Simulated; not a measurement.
# Sb2Rb4, PBE: a self-consistent calculation at fixed positions

Program: an electronic-structure code (development build), plane waves with its own PAW datasets. The cell is a known structure type with other elements put in, then strained and with its atoms displaced. It was generated, and needn't be a real material.

## Input

Lengths are in Å, energies in eV and positions fractional. Keys for the starting density, mixing and convergence are left out.

```yaml
crystal:
  lattice:
    - [-0.04098, 5.152793, -0.142394]
    - [5.295862, -0.04098, -0.229383]
    - [3.028249, 2.804717, -9.237899]
  atoms:
    - { symbol: Sb, position: [0.036997, 0.109361, 0.74914] }
    - { symbol: Rb, position: [0.64188, 0.620689, 0.702524] }
    - { symbol: Rb, position: [0.304356, 0.327138, 0.336904] }
    - { symbol: Rb, position: [0.494598, 0.927783, 0.004055] }
    - { symbol: Rb, position: [0.993592, 0.510324, 0.974237] }
    - { symbol: Sb, position: [0.83036, 0.881157, 0.273862] }
kpoints:
  mp_grid: { grid: [4, 4, 2], shift: [0.0, 0.5, 0.0] }
magnetization:
  spin_polarized: false
scf:
  occupations: { method: fermi_dirac }
  lower_state_search: "off"
hamiltonian:
  pseudopotentials: { kind: paw }
  xc: pbe
basis:
  ecutwfc: 420
```

## Result

- Free energy: -26037.8529 eV per cell, -4339.6422 eV per atom (its zero depends on the PAW datasets)
- Energy extrapolated to zero smearing: -26037.7156 eV per cell
- Valence electrons: 66
- k-points at the start of the run: 16
- Spin: not polarised

Electrons near each atom are the smooth valence density's integral over a sphere (radii in Å: Sb 1.40, Rb 1.40). The spheres may overlap, only waves up to 11 Å⁻¹ are summed, and the values aren't ionic charges.

| Atom | Electrons |
|---|---|
| Sb 1 | 13.15 |
| Rb 2 | 7.48 |
| Rb 3 | 7.47 |
| Rb 4 | 7.54 |
| Rb 5 | 7.52 |
| Sb 6 | 13.03 |

Long-wave Fourier components of the smooth valence density, as its integral over the cell times exp(-iG·r), in electrons:

| h k l | d, Å | Re | Im |
|---|---|---|---|
| 0 0 1 | 9.015 | 7.13 | 2.07 |
| 0 1 1 | 5.192 | 8.11 | 1.29 |
| 1 0 1 | 5.024 | 4.83 | 5.45 |
| 0 1 0 | 4.951 | 10.3 | 2.49 |
| 1 0 0 | 4.877 | 11.7 | 6.82 |
| 0 0 2 | 4.508 | -19.1 | 6.91 |
| 0 1 2 | 4.152 | -7.55 | 2.03 |
| 1 0 2 | 4.022 | -7.97 | -3.93 |
| 1 0 -1 | 3.805 | -2.04 | -4.51 |
| 0 1 -1 | 3.804 | -5.32 | 5.04 |
| 1 -1 0 | 3.721 | 19.5 | 9.50 |
| 1 1 1 | 3.650 | 18.6 | 6.32 |
| 1 1 2 | 3.509 | -20.1 | -6.00 |
| 1 -1 -1 | 3.466 | -14.7 | 1.39 |

This state isn't known to be the ground state.
